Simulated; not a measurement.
# F2LiCr, HSE06: a self-consistent calculation at fixed positions

Program: an electronic-structure code (development build), plane waves with its own PAW datasets. The cell is a known structure type with other elements put in, at an estimated volume. It was generated, and needn't be a real material.

## Input

Lengths are in Å, energies in eV and positions fractional. Keys for the starting density, mixing and convergence are left out.

```yaml
crystal:
  lattice:
    - [3.04162441, 0.0, 0.0]
    - [-1.52081271, 2.63412489, 0.0]
    - [0.0, -1.75607992, 5.04355074]
  atoms:
    - { symbol: F, position: [0.2416, 0.4832, 0.7248], spin: 0.0 }
    - { symbol: F, position: [0.7584, 0.5168, 0.2752], spin: 0.0 }
    - { symbol: Li, position: [0.0, 0.0, 0.0], spin: 0.0 }
    - { symbol: Cr, position: [0.5, 0.0, 0.5], spin: 3.0 }
kpoints:
  mp_grid: { grid: [4, 4, 2], shift: [0, 0, 0] }
magnetization:
  spin_polarized: true
scf:
  occupations: { method: fermi_dirac }
hamiltonian:
  pseudopotentials: { kind: paw }
  xc: hse06
basis:
  ecutwfc: 420
```

## Result

The hybrid ran on the mesh above. Its free energy and density were then corrected to a 7×7×4 mesh, by adding the change that a PBE run showed between the two meshes.

- Free energy: -5198.6529 eV per cell, -1299.6632 eV per atom (its zero depends on the PAW datasets)
- Valence electrons: 31
- k-points at the start of the run: 14
- Spin: collinear
- Total spin moment of the cell: about 4.9 μB

Electrons near each atom are the smooth valence density's integral over a sphere (radii in Å: F 0.96, Li 1.40, Cr 1.40). The spheres may overlap, only waves up to 11 Å⁻¹ are summed, and the values aren't ionic charges. The spin moments are the program's own, from other spheres that don't overlap.

| Atom | Electrons | Spin moment, μB |
|---|---|---|
| F 1 | 6.81 | 0.10 |
| F 2 | 6.81 | 0.10 |
| Li 3 | 2.75 | 0.02 |
| Cr 4 | 13.72 | 3.70 |

Long-wave Fourier components of the smooth valence density, as its integral over the cell times exp(-iG·r), in electrons:

| h k l | d, Å | Re | Im |
|---|---|---|---|
| 0 0 1 | 5.044 | -11.7 | 0.00 |
| 0 1 -1 | 2.595 | -6.51 | 0.00 |
| 1 0 0 | 2.595 | -6.52 | 0.00 |
| 1 -1 0 | 2.595 | -6.52 | 0.00 |
| 0 0 2 | 2.522 | 0.77 | 0.00 |
| 1 0 -1 | 2.488 | 0.40 | 0.00 |
| 1 -1 1 | 2.488 | 0.40 | 0.00 |
| 0 1 0 | 2.488 | 0.40 | 0.00 |
| 0 1 -2 | 2.162 | 17.5 | 0.00 |
| 1 0 1 | 2.162 | 17.5 | 0.00 |
| 1 -1 -1 | 2.162 | 17.5 | 0.00 |
| 1 0 -2 | 1.987 | -3.32 | 0.00 |
| 0 1 1 | 1.987 | -3.32 | 0.00 |
| 1 -1 2 | 1.987 | -3.32 | 0.00 |

This state isn't known to be the ground state. A hybrid can settle in a wrong state on a partly filled d or f shell, so these values are doubtful.
